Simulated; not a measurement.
# Ag4Na2, PBEsol with spin-orbit coupling: a self-consistent calculation at fixed positions

Program: an electronic-structure code (development build), plane waves with its own PAW datasets. The cell is a known structure type with other elements put in, at an estimated volume, with no exact symmetry. It was generated, and needn't be a real material.

## Input

Lengths are in Å, energies in eV and positions fractional. Keys for the starting density, mixing and convergence are left out.

```yaml
crystal:
  lattice:
    - [0.00989982, 4.06155805, 4.15283246]
    - [4.02902096, 0.01985427, 4.142877]
    - [4.0663633, 4.08894594, -0.01748807]
  atoms:
    - { symbol: Ag, position: [0.634711, 0.61987, 0.641803] }
    - { symbol: Ag, position: [0.121851, 0.635423, 0.631639] }
    - { symbol: Ag, position: [0.604082, 0.648354, 0.100516] }
    - { symbol: Ag, position: [0.644237, 0.056238, 0.67374] }
    - { symbol: Na, position: [0.983667, 0.030296, 0.954232] }
    - { symbol: Na, position: [0.226762, 0.271262, 0.237358] }
kpoints:
  mp_grid: { grid: [4, 4, 4], shift: [0.5, 0.5, 0.0] }
magnetization:
  noncollinear: true
  spin_orbit: true
scf:
  occupations: { method: fermi_dirac }
hamiltonian:
  pseudopotentials: { kind: paw_fr }
  xc: pbesol
basis:
  ecutwfc: 420
```

## Result

- Free energy: -33049.2716 eV per cell, -5508.2119 eV per atom (its zero depends on the PAW datasets)
- Energy extrapolated to zero smearing: -33049.2374 eV per cell
- Valence electrons: 94
- k-points at the start of the run: 32
- Spin: spinor wavefunctions, with every site's spin moment under 0.01 μB

Electrons near each atom are the smooth valence density's integral over a sphere (radii in Å: Ag 1.40, Na 1.40). The spheres may overlap, only waves up to 11 Å⁻¹ are summed, and the values aren't ionic charges.

| Atom | Electrons |
|---|---|
| Ag 1 | 18.05 |
| Ag 2 | 18.04 |
| Ag 3 | 18.11 |
| Ag 4 | 18.16 |
| Na 5 | 8.26 |
| Na 6 | 8.23 |

Long-wave Fourier components of the smooth valence density, as its integral over the cell times exp(-iG·r), in electrons:

| h k l | d, Å | Re | Im |
|---|---|---|---|
| 0 0 1 | 4.752 | -7.32 | 23.4 |
| 1 1 1 | 4.725 | -13.5 | -15.4 |
| 1 0 0 | 4.708 | -12.8 | 16.3 |
| 0 1 0 | 4.693 | -10.1 | 21.0 |
| 1 1 0 | 4.157 | -4.64 | -1.48 |
| 1 0 1 | 4.065 | -13.0 | 2.11 |
| 0 1 1 | 4.043 | -4.71 | 1.11 |
| 0 1 -1 | 2.909 | 15.9 | -7.63 |
| 1 0 -1 | 2.908 | 12.8 | 1.57 |
| 2 1 1 | 2.904 | 12.3 | 8.57 |
| 1 2 1 | 2.888 | 14.1 | -6.12 |
| 1 1 2 | 2.883 | 12.4 | -1.66 |
| 1 -1 0 | 2.850 | 13.8 | 11.2 |
| 1 1 -1 | 2.503 | 21.6 | -19.6 |

This state isn't known to be the ground state.
